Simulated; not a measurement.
# La2Pd2K2O6, PBE: a self-consistent calculation at fixed positions

Program: an electronic-structure code (development build), plane waves with its own PAW datasets. The cell is strained, with displaced atoms. It was generated, and needn't be a real material.

## Input

Lengths are in Å, energies in eV and positions fractional. Keys for the starting density, mixing and convergence are left out.

```yaml
crystal:
  lattice:
    - [0.007148, 4.019407, -0.002311]
    - [6.758119, -1.997662, -0.003819]
    - [2.0272, 0.007757, -7.239185]
  atoms:
    - { symbol: La, position: [0.644284, 0.294302, 0.939332] }
    - { symbol: La, position: [0.312262, 0.707423, 0.06254] }
    - { symbol: Pd, position: [0.981693, 0.015925, 0.215598] }
    - { symbol: Pd, position: [0.967682, 0.95984, 0.717726] }
    - { symbol: K, position: [0.382055, 0.727006, 0.574872] }
    - { symbol: K, position: [0.681765, 0.292532, 0.442115] }
    - { symbol: O, position: [0.773127, 0.641873, 0.892652] }
    - { symbol: O, position: [0.204765, 0.290679, 0.162948] }
    - { symbol: O, position: [0.505628, 0.987265, 0.808989] }
    - { symbol: O, position: [0.497065, 0.0129, 0.207634] }
    - { symbol: O, position: [0.118206, 0.333165, 0.683121] }
    - { symbol: O, position: [0.890892, 0.681335, 0.295431] }
kpoints:
  mp_grid: { grid: [5, 3, 3], shift: [0.0, 0.0, 0.0] }
magnetization:
  spin_polarized: false
scf:
  occupations: { method: fermi_dirac }
  lower_state_search: "off"
hamiltonian:
  pseudopotentials: { kind: paw }
  xc: pbe
basis:
  ecutwfc: 420
```

## Result

- Free energy: -32931.5305 eV per cell, -2744.2942 eV per atom (its zero depends on the PAW datasets)
- Energy extrapolated to zero smearing: -32931.4788 eV per cell
- Valence electrons: 112
- k-points at the start of the run: 23
- Spin: not polarised

Electrons near each atom are the smooth valence density's integral over a sphere (radii in Å: La 1.40, Pd 1.40, K 1.40, O 0.95). The spheres may overlap, only waves up to 11 Å⁻¹ are summed, and the values aren't ionic charges.

| Atom | Electrons |
|---|---|
| La 1 | 8.30 |
| La 2 | 8.29 |
| Pd 3 | 17.84 |
| Pd 4 | 17.18 |
| K 5 | 7.93 |
| K 6 | 7.92 |
| O 7 | 5.66 |
| O 8 | 5.71 |
| O 9 | 5.63 |
| O 10 | 5.71 |
| O 11 | 5.49 |
| O 12 | 5.56 |

Long-wave Fourier components of the smooth valence density, as its integral over the cell times exp(-iG·r), in electrons:

| h k l | d, Å | Re | Im |
|---|---|---|---|
| 0 0 1 | 7.238 | 9.37 | -1.06 |
| 0 1 0 | 6.510 | 25.1 | 1.76 |
| 0 1 1 | 5.660 | -3.24 | -1.39 |
| 0 1 -1 | 4.297 | 5.46 | 1.73 |
| 1 0 0 | 3.844 | 13.8 | 5.03 |
| 1 -1 0 | 3.837 | 11.0 | 1.19 |
| 0 0 2 | 3.619 | -25.0 | -11.3 |
| 0 1 2 | 3.604 | -29.5 | -11.7 |
| 1 0 1 | 3.515 | -4.97 | -2.88 |
| 1 -1 -1 | 3.506 | 4.58 | -2.46 |
| 0 2 1 | 3.324 | -8.48 | -4.22 |
| 1 0 -1 | 3.287 | -0.80 | 2.04 |
| 1 -1 1 | 3.285 | -1.34 | -3.54 |
| 0 2 0 | 3.255 | 3.58 | 3.04 |

This state isn't known to be the ground state.
